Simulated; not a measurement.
# Tm4Pb2Pd4, r2SCAN: a self-consistent calculation at fixed positions

Program: an electronic-structure code (development build), plane waves with its own PAW datasets. The cell is strained, with displaced atoms. It was generated, and needn't be a real material.

## Input

Lengths are in Å, energies in eV and positions fractional. Keys for the starting density, mixing and convergence are left out.

```yaml
crystal:
  lattice:
    - [7.728432, 0.17902, -0.052297]
    - [0.17902, 7.866522, -0.02751]
    - [-0.024376, -0.012822, 3.631702]
  atoms:
    - { symbol: Tm, position: [0.141787, 0.689078, 0.547429] }
    - { symbol: Tm, position: [0.325489, 0.162231, 0.472917] }
    - { symbol: Tm, position: [0.867908, 0.331413, 0.487969] }
    - { symbol: Tm, position: [0.667486, 0.822674, 0.477989] }
    - { symbol: Pb, position: [0.003858, 0.994832, 0.025847] }
    - { symbol: Pb, position: [0.485205, 0.466558, 0.003613] }
    - { symbol: Pd, position: [0.387634, 0.87092, 0.976702] }
    - { symbol: Pd, position: [0.100049, 0.368689, 0.968392] }
    - { symbol: Pd, position: [0.600641, 0.159987, 0.988744] }
    - { symbol: Pd, position: [0.864111, 0.651148, 0.99747] }
kpoints:
  mp_grid: { grid: [3, 3, 5], shift: [0.0, 0.0, 0.5] }
magnetization:
  spin_polarized: false
scf:
  occupations: { method: fermi_dirac }
  lower_state_search: standard
hamiltonian:
  pseudopotentials: { kind: paw }
  xc: r2scan
basis:
  ecutwfc: 500
```

## Result

- Free energy: -103479.3887 eV per cell, -10347.9389 eV per atom (its zero depends on the PAW datasets)
- Energy extrapolated to zero smearing: -103478.7382 eV per cell
- Valence electrons: 192
- k-points at the start of the run: 23
- Spin: not polarised

Electrons near each atom are the smooth valence density's integral over a sphere (radii in Å: Tm 1.40, Pb 1.40, Pd 1.40). The spheres may overlap, only waves up to 11 Å⁻¹ are summed, and the values aren't ionic charges.

| Atom | Electrons |
|---|---|
| Tm 1 | 20.92 |
| Tm 2 | 20.95 |
| Tm 3 | 21.01 |
| Tm 4 | 20.96 |
| Pb 5 | 12.16 |
| Pb 6 | 12.14 |
| Pd 7 | 17.36 |
| Pd 8 | 17.52 |
| Pd 9 | 17.46 |
| Pd 10 | 17.51 |

Long-wave Fourier components of the smooth valence density, as its integral over the cell times exp(-iG·r), in electrons:

| h k l | d, Å | Re | Im |
|---|---|---|---|
| 0 1 0 | 7.860 | 1.87 | -0.73 |
| 1 0 0 | 7.722 | 5.85 | -0.96 |
| 1 1 0 | 5.639 | -32.8 | -2.42 |
| 1 -1 0 | 5.386 | -22.9 | -7.59 |
| 0 2 0 | 3.930 | -35.5 | 7.58 |
| 2 0 0 | 3.861 | 2.62 | 1.80 |
| 0 0 1 | 3.631 | 2.45 | 2.55 |
| 1 2 0 | 3.569 | -15.6 | -3.94 |
| 2 1 0 | 3.530 | 11.5 | -9.31 |
| 1 -2 0 | 3.439 | 9.68 | -7.27 |
| 2 -1 0 | 3.404 | -21.0 | 8.73 |
| 0 1 -1 | 3.305 | 2.80 | 1.94 |
| 1 0 -1 | 3.303 | -13.1 | -2.50 |
| 0 1 1 | 3.288 | -6.97 | -7.85 |

This state isn't known to be the ground state.
